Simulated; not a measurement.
# Ag4O6K4, a composed functional: a self-consistent calculation at fixed positions

Program: an electronic-structure code (development build), plane waves with its own PAW datasets. The cell is a known structure type with other elements put in, then strained and with its atoms displaced. It was generated, and needn't be a real material.

## Input

Lengths are in Å, energies in eV and positions fractional. Keys for the starting density, mixing and convergence are left out.

```yaml
crystal:
  lattice:
    - [6.123371, -0.008192, 0.030604]
    - [-0.008582, 6.45873, 0.036051]
    - [-2.726771, 0.035428, 5.675607]
  atoms:
    - { symbol: Ag, position: [0.341888, 0.126145, 0.080749] }
    - { symbol: Ag, position: [0.679195, 0.622885, 0.4247] }
    - { symbol: Ag, position: [0.680428, 0.867042, 0.925516] }
    - { symbol: Ag, position: [0.323036, 0.391253, 0.556302] }
    - { symbol: O, position: [0.403325, 0.379815, 0.266279] }
    - { symbol: O, position: [0.601607, 0.869341, 0.233298] }
    - { symbol: O, position: [0.589604, 0.60886, 0.728627] }
    - { symbol: O, position: [0.40606, 0.113871, 0.777012] }
    - { symbol: K, position: [0.176739, 0.854047, 0.418381] }
    - { symbol: K, position: [0.814125, 0.350055, 0.082887] }
    - { symbol: K, position: [0.825348, 0.156859, 0.572002] }
    - { symbol: K, position: [0.174315, 0.642486, 0.919318] }
    - { symbol: O, position: [0.006532, 0.004641, 0.009151] }
    - { symbol: O, position: [0.999731, 0.504358, 0.50193] }
kpoints:
  mp_grid: { grid: [3, 3, 3], shift: [0.0, 0.0, 0.5] }
magnetization:
  spin_polarized: false
scf:
  occupations: { method: fermi_dirac }
  lower_state_search: "off"
hamiltonian:
  pseudopotentials: { kind: paw }
  xc: { exchange: rpbe, correlation: pbe }
basis:
  ecutwfc: 420
```

## Result

- Free energy: -39967.4687 eV per cell, -2854.8192 eV per atom (its zero depends on the PAW datasets)
- Energy extrapolated to zero smearing: -39967.3039 eV per cell
- Valence electrons: 148
- k-points at the start of the run: 14
- Spin: not polarised

Electrons near each atom are the smooth valence density's integral over a sphere (radii in Å: Ag 1.40, O 0.95, K 1.40). The spheres may overlap, only waves up to 11 Å⁻¹ are summed, and the values aren't ionic charges.

| Atom | Electrons |
|---|---|
| Ag 1 | 18.40 |
| Ag 2 | 18.52 |
| Ag 3 | 18.33 |
| Ag 4 | 18.39 |
| O 5 | 5.63 |
| O 6 | 5.62 |
| O 7 | 5.61 |
| O 8 | 5.56 |
| K 9 | 7.93 |
| K 10 | 7.93 |
| K 11 | 7.92 |
| K 12 | 7.92 |
| O 13 | 5.63 |
| O 14 | 5.69 |

Long-wave Fourier components of the smooth valence density, as its integral over the cell times exp(-iG·r), in electrons:

| h k l | d, Å | Re | Im |
|---|---|---|---|
| 0 1 0 | 6.458 | -2.79 | 1.24 |
| 0 0 1 | 5.689 | -1.01 | -3.18 |
| 1 0 0 | 5.533 | -25.1 | 1.20 |
| 1 0 -1 | 5.246 | -0.63 | -0.05 |
| 0 1 1 | 4.293 | 36.5 | -0.53 |
| 0 1 -1 | 4.245 | 40.4 | 0.23 |
| 1 1 0 | 4.207 | -26.6 | 1.33 |
| 1 -1 0 | 4.197 | 27.1 | -0.34 |
| 1 -1 -1 | 4.088 | 1.91 | -0.38 |
| 1 1 -1 | 4.056 | -2.30 | -0.57 |
| 1 0 1 | 3.319 | -1.94 | 2.35 |
| 0 2 0 | 3.229 | 6.20 | -0.64 |
| 1 0 -2 | 3.134 | 31.8 | -0.89 |
| 2 0 -1 | 3.055 | 0.40 | -0.75 |

This state isn't known to be the ground state.
